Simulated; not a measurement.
# Sr3MgNb2O9, a composed functional: a self-consistent calculation at fixed positions

Program: an electronic-structure code (development build), plane waves with its own PAW datasets. The cell is a known structure type with other elements put in, at an estimated volume. It was generated, and needn't be a real material.

## Input

Lengths are in Å, energies in eV and positions fractional. Keys for the starting density, mixing and convergence are left out.

```yaml
crystal:
  lattice:
    - [5.580315, 0.0, 0.0]
    - [-2.790158, 4.832697, 0.0]
    - [0.0, 0.0, 6.848163]
  atoms:
    - { symbol: Sr, position: [0.33333, 0.66667, 0.66814] }
    - { symbol: Sr, position: [0.66667, 0.33333, 0.33186] }
    - { symbol: Sr, position: [0.0, 0.0, 0.0] }
    - { symbol: Mg, position: [0.0, 0.0, 0.5] }
    - { symbol: Nb, position: [0.33333, 0.66667, 0.17921] }
    - { symbol: Nb, position: [0.66667, 0.33333, 0.82079] }
    - { symbol: O, position: [0.5, 0.0, 0.0] }
    - { symbol: O, position: [0.0, 0.5, 0.0] }
    - { symbol: O, position: [0.5, 0.5, 0.0] }
    - { symbol: O, position: [0.17061, 0.34122, 0.3257] }
    - { symbol: O, position: [0.65878, 0.82939, 0.3257] }
    - { symbol: O, position: [0.17061, 0.82939, 0.3257] }
    - { symbol: O, position: [0.34122, 0.17061, 0.6743] }
    - { symbol: O, position: [0.82939, 0.65878, 0.6743] }
    - { symbol: O, position: [0.82939, 0.17061, 0.6743] }
kpoints:
  mp_grid: { grid: [4, 4, 3], shift: [0.0, 0.0, 0.0] }
magnetization:
  spin_polarized: false
scf:
  occupations: { method: fermi_dirac }
  lower_state_search: "off"
hamiltonian:
  pseudopotentials: { kind: paw }
  xc: { exchange: { pbe: 0.82, rpbe: 0.18 }, correlation: pbe }
basis:
  ecutwfc: 420
```

## Result

- Free energy: -26798.2551 eV per cell, -1786.5503 eV per atom (its zero depends on the PAW datasets)
- Energy extrapolated to zero smearing: -26798.2551 eV per cell
- Valence electrons: 120
- k-points at the start of the run: 9
- Spin: not polarised

Electrons near each atom are the smooth valence density's integral over a sphere (radii in Å: Sr 1.40, Mg 1.40, Nb 1.40, O 0.95). The spheres may overlap, only waves up to 11 Å⁻¹ are summed, and the values aren't ionic charges.

| Atom | Electrons |
|---|---|
| Sr 1 | 8.04 |
| Sr 2 | 8.04 |
| Sr 3 | 8.05 |
| Mg 4 | 9.98 |
| Nb 5 | 12.64 |
| Nb 6 | 12.64 |
| O 7 | 5.80 |
| O 8 | 5.80 |
| O 9 | 5.80 |
| O 10 | 5.80 |
| O 11 | 5.80 |
| O 12 | 5.80 |
| O 13 | 5.80 |
| O 14 | 5.80 |
| O 15 | 5.80 |

Long-wave Fourier components of the smooth valence density, as its integral over the cell times exp(-iG·r), in electrons:

| h k l | d, Å | Re | Im |
|---|---|---|---|
| 0 0 1 | 6.848 | 2.01 | 0.00 |
| 0 1 0 | 4.833 | -2.09 | 0.00 |
| 1 0 0 | 4.833 | -2.09 | 0.00 |
| 1 -1 0 | 4.833 | -2.09 | 0.00 |
| 0 1 1 | 3.949 | 2.91 | 0.00 |
| 0 1 -1 | 3.949 | -22.2 | 0.00 |
| 1 0 1 | 3.949 | -22.2 | 0.00 |
| 1 0 -1 | 3.949 | 2.91 | 0.00 |
| 1 -1 1 | 3.949 | 2.91 | 0.00 |
| 1 -1 -1 | 3.949 | -22.2 | 0.00 |
| 0 0 2 | 3.424 | -4.63 | 0.00 |
| 0 1 2 | 2.794 | 18.9 | 0.00 |
| 0 1 -2 | 2.794 | 2.76 | 0.00 |
| 1 0 2 | 2.794 | 2.76 | 0.00 |

This state isn't known to be the ground state.
